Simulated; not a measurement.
# Dy2Ru6B4, a composed functional: a self-consistent calculation at fixed positions

Program: an electronic-structure code (development build), plane waves with its own PAW datasets. The cell is strained, with displaced atoms. It was generated, and needn't be a real material.

## Input

Lengths are in Å, energies in eV and positions fractional. Keys for the starting density, mixing and convergence are left out.

```yaml
crystal:
  lattice:
    - [5.459164, -0.041237, -0.028222]
    - [-2.780787, 4.774078, 2.966945]
    - [-0.030985, 0.006771, 5.894986]
  atoms:
    - { symbol: Dy, position: [0.018852, 0.01536, 0.013918] }
    - { symbol: Dy, position: [0.977307, 0.002464, 0.508494] }
    - { symbol: Ru, position: [0.474218, 0.978804, 0.257535] }
    - { symbol: Ru, position: [0.528852, 0.022997, 0.715773] }
    - { symbol: Ru, position: [0.516833, 0.526996, 0.991694] }
    - { symbol: Ru, position: [0.519523, 0.527905, 0.47357] }
    - { symbol: Ru, position: [0.989363, 0.508949, 0.025003] }
    - { symbol: Ru, position: [0.97982, 0.49058, 0.494595] }
    - { symbol: B, position: [0.335387, 0.70698, 0.133542] }
    - { symbol: B, position: [0.352418, 0.677723, 0.661797] }
    - { symbol: B, position: [0.652037, 0.333402, 0.341833] }
    - { symbol: B, position: [0.653511, 0.308021, 0.835688] }
kpoints:
  mp_grid: { grid: [4, 4, 4], shift: [0.0, 0.5, 0.0] }
magnetization:
  spin_polarized: false
scf:
  occupations: { method: fermi_dirac }
  lower_state_search: "off"
hamiltonian:
  pseudopotentials: { kind: paw }
  xc: { exchange: slater, correlation: pbe }
basis:
  ecutwfc: 420
```

## Result

- Free energy: -55467.8015 eV per cell, -4622.3168 eV per atom (its zero depends on the PAW datasets)
- Energy extrapolated to zero smearing: -55467.0502 eV per cell
- Valence electrons: 148
- k-points at the start of the run: 32
- Spin: not polarised

Electrons near each atom are the smooth valence density's integral over a sphere (radii in Å: Dy 1.40, Ru 1.40, B 1.15). The spheres may overlap, only waves up to 11 Å⁻¹ are summed, and the values aren't ionic charges.

| Atom | Electrons |
|---|---|
| Dy 1 | 18.04 |
| Dy 2 | 18.07 |
| Ru 3 | 15.69 |
| Ru 4 | 15.86 |
| Ru 5 | 15.51 |
| Ru 6 | 15.56 |
| Ru 7 | 15.52 |
| Ru 8 | 15.66 |
| B 9 | 3.37 |
| B 10 | 3.19 |
| B 11 | 3.58 |
| B 12 | 3.10 |

Long-wave Fourier components of the smooth valence density, as its integral over the cell times exp(-iG·r), in electrons:

| h k l | d, Å | Re | Im |
|---|---|---|---|
| 0 1 1 | 5.014 | 0.68 | 3.83 |
| 0 0 1 | 5.004 | -3.24 | -4.60 |
| 1 -1 0 | 4.764 | 1.87 | 1.09 |
| 0 1 0 | 4.750 | 3.31 | 2.59 |
| 1 0 0 | 4.702 | 1.86 | 6.03 |
| 1 -1 -1 | 4.026 | 4.71 | -3.74 |
| 1 0 1 | 3.985 | -1.06 | -6.96 |
| 1 -2 -1 | 3.090 | -0.66 | 1.43 |
| 1 -1 1 | 3.067 | 1.27 | -2.07 |
| 1 0 -1 | 3.052 | 5.59 | -3.53 |
| 1 1 1 | 3.038 | -4.48 | -2.15 |
| 0 1 2 | 2.947 | -25.7 | -6.33 |
| 0 2 1 | 2.792 | 1.95 | -7.02 |
| 0 1 -1 | 2.787 | -4.93 | -1.54 |

This state isn't known to be the ground state.
